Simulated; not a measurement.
# Ti2O4, PBE0: a self-consistent calculation at fixed positions

Program: an electronic-structure code (development build), plane waves with its own PAW datasets. The cell is strained, with displaced atoms. It was generated, and needn't be a real material.

## Input

Lengths are in Å, energies in eV and positions fractional. Keys for the starting density, mixing and convergence are left out.

```yaml
crystal:
  lattice:
    - [-1.95133101, 1.90914664, 4.6045765]
    - [1.8506715, -1.8671279, 4.54786527]
    - [1.89839588, 1.81419277, -4.58787505]
  atoms:
    - { symbol: Ti, position: [0.00181333, 0.00272874, 0.00704964], spin: 1.0 }
    - { symbol: Ti, position: [0.74834827, 0.25401016, 0.50071645], spin: 1.0 }
    - { symbol: O, position: [0.1705626, 0.18087866, 0.99789721] }
    - { symbol: O, position: [0.9233658, 0.42590663, 0.49808919] }
    - { symbol: O, position: [0.57597719, 0.07425651, 0.50551289] }
    - { symbol: O, position: [0.82256419, 0.81895241, 0.99764354] }
kpoints:
  mp_grid: { grid: [3, 3, 4], shift: [0, 0, 0] }
magnetization:
  spin_polarized: true
scf:
  occupations: { method: fermi_dirac, width: 0.0648 }
hamiltonian:
  pseudopotentials: { kind: paw }
  xc: pbe0
basis:
  ecutwfc: 420
```

## Result

The hybrid ran on the mesh above. Its free energy and density were then corrected to a 5×5×7 mesh, by adding the change that a PBE run showed between the two meshes.

- Free energy: -7269.8161 eV per cell, -1211.6360 eV per atom (its zero depends on the PAW datasets)
- Valence electrons: 48
- k-points at the start of the run: 19
- Spin: collinear, with every site's spin moment under 0.01 μB

Electrons near each atom are the smooth valence density's integral over a sphere (radii in Å: Ti 1.40, O 0.95). The spheres may overlap, only waves up to 11 Å⁻¹ are summed, and the values aren't ionic charges.

| Atom | Electrons |
|---|---|
| Ti 1 | 13.69 |
| Ti 2 | 13.79 |
| O 3 | 6.05 |
| O 4 | 6.08 |
| O 5 | 6.05 |
| O 6 | 6.06 |

Long-wave Fourier components of the smooth valence density, as its integral over the cell times exp(-iG·r), in electrons:

| h k l | d, Å | Re | Im |
|---|---|---|---|
| 1 1 -1 | 4.575 | -0.09 | 0.26 |
| 1 0 -1 | 3.494 | 12.7 | -12.0 |
| 1 0 0 | 3.458 | 12.3 | 12.4 |
| 0 1 0 | 3.442 | 11.8 | -12.4 |
| 0 1 -1 | 3.438 | 12.1 | 12.2 |
| 1 -1 0 | 2.679 | -0.01 | -0.05 |
| 0 0 1 | 2.604 | -0.01 | -0.04 |
| 2 1 -2 | 2.391 | -1.56 | -1.54 |
| 2 1 -1 | 2.369 | -1.83 | 1.54 |
| 1 2 -2 | 2.349 | -2.00 | 1.95 |
| 1 2 -1 | 2.341 | -1.32 | -1.76 |
| 2 0 -1 | 2.334 | 2.72 | 0.08 |
| 0 2 -1 | 2.290 | 2.02 | -0.19 |
| 2 2 -2 | 2.288 | 7.15 | -0.02 |

This state isn't known to be the ground state. A hybrid can settle in a wrong state on a partly filled d or f shell, so these values are doubtful.
